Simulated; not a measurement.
# SNb, revPBE with spin-orbit coupling: a self-consistent calculation at fixed positions

Program: an electronic-structure code (development build), plane waves with its own PAW datasets. The cell is a known structure type with other elements put in, at an estimated volume. It was generated, and needn't be a real material.

## Input

Lengths are in Å, energies in eV and positions fractional. Keys for the starting density, mixing and convergence are left out.

```yaml
crystal:
  lattice:
    - [0.0, 2.57350463, 2.57350463]
    - [2.57350463, 0.0, 2.57350463]
    - [2.57350463, 2.57350463, 0.0]
  atoms:
    - { symbol: S, position: [0.5, 0.5, 0.5] }
    - { symbol: Nb, position: [0.0, 0.0, 0.0], spin: 1, spin_axis: [0.70711, 0.70711, 0.0] }
kpoints:
  mp_grid: { grid: [6, 6, 6], shift: [0.0, 0.0, 0.0] }
magnetization:
  noncollinear: true
  spin_orbit: true
scf:
  occupations: { method: fermi_dirac }
hamiltonian:
  pseudopotentials: { kind: paw_fr }
  xc: revpbe
basis:
  ecutwfc: 420
```

## Result

- Free energy: -5463.6196 eV per cell, -2731.8098 eV per atom (its zero depends on the PAW datasets)
- Energy extrapolated to zero smearing: -5463.5791 eV per cell
- Valence electrons: 19
- k-points at the start of the run: 46
- Spin: spinor wavefunctions, with every site's spin moment under 0.01 μB

Electrons near each atom are the smooth valence density's integral over a sphere (radii in Å: S 1.32, Nb 1.40). The spheres may overlap, only waves up to 11 Å⁻¹ are summed, and the values aren't ionic charges.

| Atom | Electrons |
|---|---|
| S 1 | 5.66 |
| Nb 2 | 11.33 |

Long-wave Fourier components of the smooth valence density, as the integral over the cell of the density times exp(-iG·r), in electrons:

| h k l | d, Å | Re | Im |
|---|---|---|---|
| 0 0 1 | 2.972 | 4.13 | 0.00 |
| 0 1 0 | 2.972 | 4.13 | 0.00 |
| 1 0 0 | 2.972 | 4.13 | 0.00 |
| 1 1 1 | 2.972 | 4.13 | 0.00 |
| 0 1 1 | 2.574 | 7.49 | 0.00 |
| 1 0 1 | 2.574 | 7.49 | 0.00 |
| 1 1 0 | 2.574 | 7.49 | 0.00 |
| 0 1 -1 | 1.820 | 3.53 | 0.00 |
| 1 0 -1 | 1.820 | 3.53 | 0.00 |
| 1 1 2 | 1.820 | 3.53 | 0.00 |
| 1 -1 0 | 1.820 | 3.53 | 0.00 |
| 1 2 1 | 1.820 | 3.53 | 0.00 |
| 2 1 1 | 1.820 | 3.53 | 0.00 |
| 0 1 2 | 1.552 | 1.99 | 0.00 |

This state isn't known to be the ground state.
